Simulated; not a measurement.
# Hf2Br2, PBE: a self-consistent calculation at fixed positions

Program: an electronic-structure code (development build), plane waves with its own PAW datasets. The cell is a known structure type with other elements put in, then strained and with its atoms displaced. It was generated, and needn't be a real material.

## Input

Lengths are in Å, energies in eV and positions fractional. Keys for the starting density, mixing and convergence are left out.

```yaml
crystal:
  lattice:
    - [3.538786, 0.031954, -0.010745]
    - [-1.74172, 3.064474, 0.030873]
    - [-1.78887, 1.08949, 9.691795]
  atoms:
    - { symbol: Hf, position: [0.23128, 0.797833, 0.616192] }
    - { symbol: Hf, position: [0.773482, 0.217627, 0.377473] }
    - { symbol: Br, position: [0.37348, 0.60342, 0.185861] }
    - { symbol: Br, position: [0.607648, 0.380032, 0.830441] }
kpoints:
  mp_grid: { grid: [6, 6, 2], shift: [0.5, 0.5, 0.0] }
magnetization:
  spin_polarized: false
scf:
  occupations: { method: gaussian, width: 0.1274 }
  lower_state_search: "off"
hamiltonian:
  pseudopotentials: { kind: paw }
  xc: pbe
basis:
  ecutwfc: 420
```

## Result

- Free energy: -37012.6510 eV per cell, -9253.1628 eV per atom (its zero depends on the PAW datasets)
- Energy extrapolated to zero smearing: -37012.6464 eV per cell
- Valence electrons: 66
- k-points at the start of the run: 36
- Spin: not polarised

Electrons near each atom are the smooth valence density's integral over a sphere (radii in Å: Hf 1.40, Br 1.40). The spheres may overlap, only waves up to 11 Å⁻¹ are summed, and the values aren't ionic charges.

| Atom | Electrons |
|---|---|
| Hf 1 | 23.77 |
| Hf 2 | 23.86 |
| Br 3 | 6.17 |
| Br 4 | 6.09 |

Long-wave Fourier components of the smooth valence density, as its integral over the cell times exp(-iG·r), in electrons:

| h k l | d, Å | Re | Im |
|---|---|---|---|
| 0 0 1 | 9.677 | -30.7 | -1.00 |
| 0 0 2 | 4.838 | -2.71 | 0.82 |
| 0 0 3 | 3.226 | 16.3 | 2.32 |
| 1 0 0 | 3.076 | 0.32 | -0.32 |
| 0 1 0 | 3.057 | 4.31 | -0.69 |
| 1 -1 -1 | 3.032 | 9.99 | -0.10 |
| 0 1 1 | 3.023 | -27.9 | 0.86 |
| 1 0 -1 | 3.023 | -25.2 | 1.10 |
| 1 -1 0 | 2.971 | -31.1 | -1.06 |
| 1 0 1 | 2.848 | 14.5 | 0.04 |
| 1 -1 -2 | 2.821 | 5.82 | -0.53 |
| 0 1 -1 | 2.818 | 11.1 | -1.54 |
| 0 1 2 | 2.740 | 36.5 | -0.49 |
| 1 0 -2 | 2.726 | 36.7 | -1.04 |

This state isn't known to be the ground state.
